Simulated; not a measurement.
# Al4Tb2Si2Ni, r2SCAN: a self-consistent calculation at fixed positions

Program: an electronic-structure code (development build), plane waves with its own PAW datasets. The cell is a known structure type with other elements put in, then strained and with its atoms displaced. It was generated, and needn't be a real material.

## Input

Lengths are in Å, energies in eV and positions fractional. Keys for the starting density, mixing and convergence are left out.

```yaml
crystal:
  lattice:
    - [-0.001452, 4.140971, 0.000658]
    - [4.139041, -0.001452, -7.5e-05]
    - [2.06897, 2.068221, -9.679828]
  atoms:
    - { symbol: Al, position: [0.07173, 0.550831, 0.850801] }
    - { symbol: Al, position: [0.588315, 0.100293, 0.875183] }
    - { symbol: Al, position: [0.908175, 0.463585, 0.14195] }
    - { symbol: Al, position: [0.423484, 0.969424, 0.131736] }
    - { symbol: Tb, position: [0.184417, 0.210312, 0.615224] }
    - { symbol: Tb, position: [0.823649, 0.817081, 0.374809] }
    - { symbol: Si, position: [0.331072, 0.378191, 0.329021] }
    - { symbol: Si, position: [0.660869, 0.643339, 0.682893] }
    - { symbol: Ni, position: [0.996954, 0.993582, 0.998179] }
kpoints:
  mp_grid: { grid: [5, 5, 2], shift: [0.0, 0.0, 0.5] }
magnetization:
  spin_polarized: false
scf:
  occupations: { method: gaussian, width: 0.0333 }
  lower_state_search: standard
hamiltonian:
  pseudopotentials: { kind: paw }
  xc: r2scan
basis:
  ecutwfc: 500
```

## Result

- Free energy: -29192.5369 eV per cell, -3243.6152 eV per atom (its zero depends on the PAW datasets)
- Energy extrapolated to zero smearing: -29192.5341 eV per cell
- Valence electrons: 76
- k-points at the start of the run: 25
- Spin: not polarised

Electrons near each atom are the smooth valence density's integral over a sphere (radii in Å: Al 1.40, Tb 1.40, Si 1.40, Ni 1.38). The spheres may overlap, only waves up to 11 Å⁻¹ are summed, and the values aren't ionic charges.

| Atom | Electrons |
|---|---|
| Al 1 | 2.24 |
| Al 2 | 2.31 |
| Al 3 | 2.19 |
| Al 4 | 2.24 |
| Tb 5 | 16.89 |
| Tb 6 | 16.90 |
| Si 7 | 3.43 |
| Si 8 | 3.44 |
| Ni 9 | 18.12 |

Long-wave Fourier components of the smooth valence density, as its integral over the cell times exp(-iG·r), in electrons:

| h k l | d, Å | Re | Im |
|---|---|---|---|
| 0 0 1 | 9.680 | -5.02 | -0.51 |
| 0 0 2 | 4.840 | 14.0 | 0.71 |
| 1 0 0 | 4.050 | 25.3 | 0.16 |
| 1 0 1 | 4.049 | 21.9 | 0.89 |
| 0 1 1 | 4.048 | 25.7 | -0.16 |
| 0 1 0 | 4.048 | 21.7 | -0.35 |
| 1 0 -1 | 3.486 | -6.22 | 1.70 |
| 1 0 2 | 3.485 | -5.17 | -0.28 |
| 0 1 2 | 3.484 | -5.36 | 0.86 |
| 0 1 -1 | 3.484 | -4.98 | 2.97 |
| 0 0 3 | 3.227 | 30.3 | 1.62 |
| 1 -1 0 | 2.929 | 36.2 | 1.00 |
| 1 1 1 | 2.926 | 36.3 | -0.78 |
| 1 0 -2 | 2.829 | 32.7 | -1.95 |

This state isn't known to be the ground state.
